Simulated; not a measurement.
# Ta4Ag2Lu2, PBE0: a self-consistent calculation at fixed positions

Program: an electronic-structure code (development build), plane waves with its own PAW datasets. The cell is a known structure type with other elements put in, at an estimated volume. It was generated, and needn't be a real material.

## Input

Lengths are in Å, energies in eV and positions fractional. Keys for the starting density, mixing and convergence are left out.

```yaml
crystal:
  lattice:
    - [3.917113, 0.0, 0.0]
    - [0.0, 3.917113, 0.0]
    - [0.0, 0.0, 9.623814]
  atoms:
    - { symbol: Ta, position: [0.75, 0.25, 0.0] }
    - { symbol: Ta, position: [0.25, 0.75, 0.0] }
    - { symbol: Ag, position: [0.75, 0.25, 0.5] }
    - { symbol: Ag, position: [0.25, 0.75, 0.5] }
    - { symbol: Ta, position: [0.25, 0.25, 0.67363] }
    - { symbol: Ta, position: [0.75, 0.75, 0.32637] }
    - { symbol: Lu, position: [0.25, 0.25, 0.23788] }
    - { symbol: Lu, position: [0.75, 0.75, 0.76212] }
kpoints:
  mp_grid: { grid: [3, 3, 1], shift: [0, 0, 0] }
magnetization:
  spin_polarized: false
scf:
  occupations: { method: fermi_dirac }
hamiltonian:
  pseudopotentials: { kind: paw }
  xc: pbe0
basis:
  ecutwfc: 420
```

## Result

The hybrid ran on the mesh above. Its free energy and density were then corrected to a 5×5×2 mesh, by adding the change that a PBE run showed between the two meshes.

- Free energy: -84360.4228 eV per cell, -10545.0528 eV per atom (its zero depends on the PAW datasets)
- Valence electrons: 140
- k-points at the start of the run: 3
- Spin: not polarised

Electrons near each atom are the smooth valence density's integral over a sphere (radii in Å: Ta 1.40, Ag 1.40, Lu 1.40). The spheres may overlap, only waves up to 11 Å⁻¹ are summed, and the values aren't ionic charges.

| Atom | Electrons |
|---|---|
| Ta 1 | 11.23 |
| Ta 2 | 11.23 |
| Ag 3 | 18.75 |
| Ag 4 | 18.75 |
| Ta 5 | 11.30 |
| Ta 6 | 11.30 |
| Lu 7 | 23.25 |
| Lu 8 | 23.25 |

Long-wave Fourier components of the smooth valence density, as its integral over the cell times exp(-iG·r), in electrons:

| h k l | d, Å | Re | Im |
|---|---|---|---|
| 0 0 1 | 9.624 | -19.6 | 0.00 |
| 0 0 2 | 4.812 | -1.52 | 0.00 |
| 0 1 1 | 3.628 | -23.9 | 0.00 |
| 0 1 -1 | 3.628 | 23.9 | 0.00 |
| 1 0 1 | 3.628 | -23.9 | 0.00 |
| 1 0 -1 | 3.628 | 23.9 | 0.00 |
| 0 0 3 | 3.208 | -6.48 | 0.00 |
| 0 1 2 | 3.038 | -16.1 | 0.00 |
| 0 1 -2 | 3.038 | 16.1 | 0.00 |
| 1 0 2 | 3.038 | -16.1 | 0.00 |
| 1 0 -2 | 3.038 | 16.1 | 0.00 |
| 1 1 0 | 2.770 | -9.11 | 0.00 |
| 1 -1 0 | 2.770 | 9.11 | 0.00 |
| 1 1 1 | 2.662 | -9.29 | 0.00 |

This state isn't known to be the ground state.
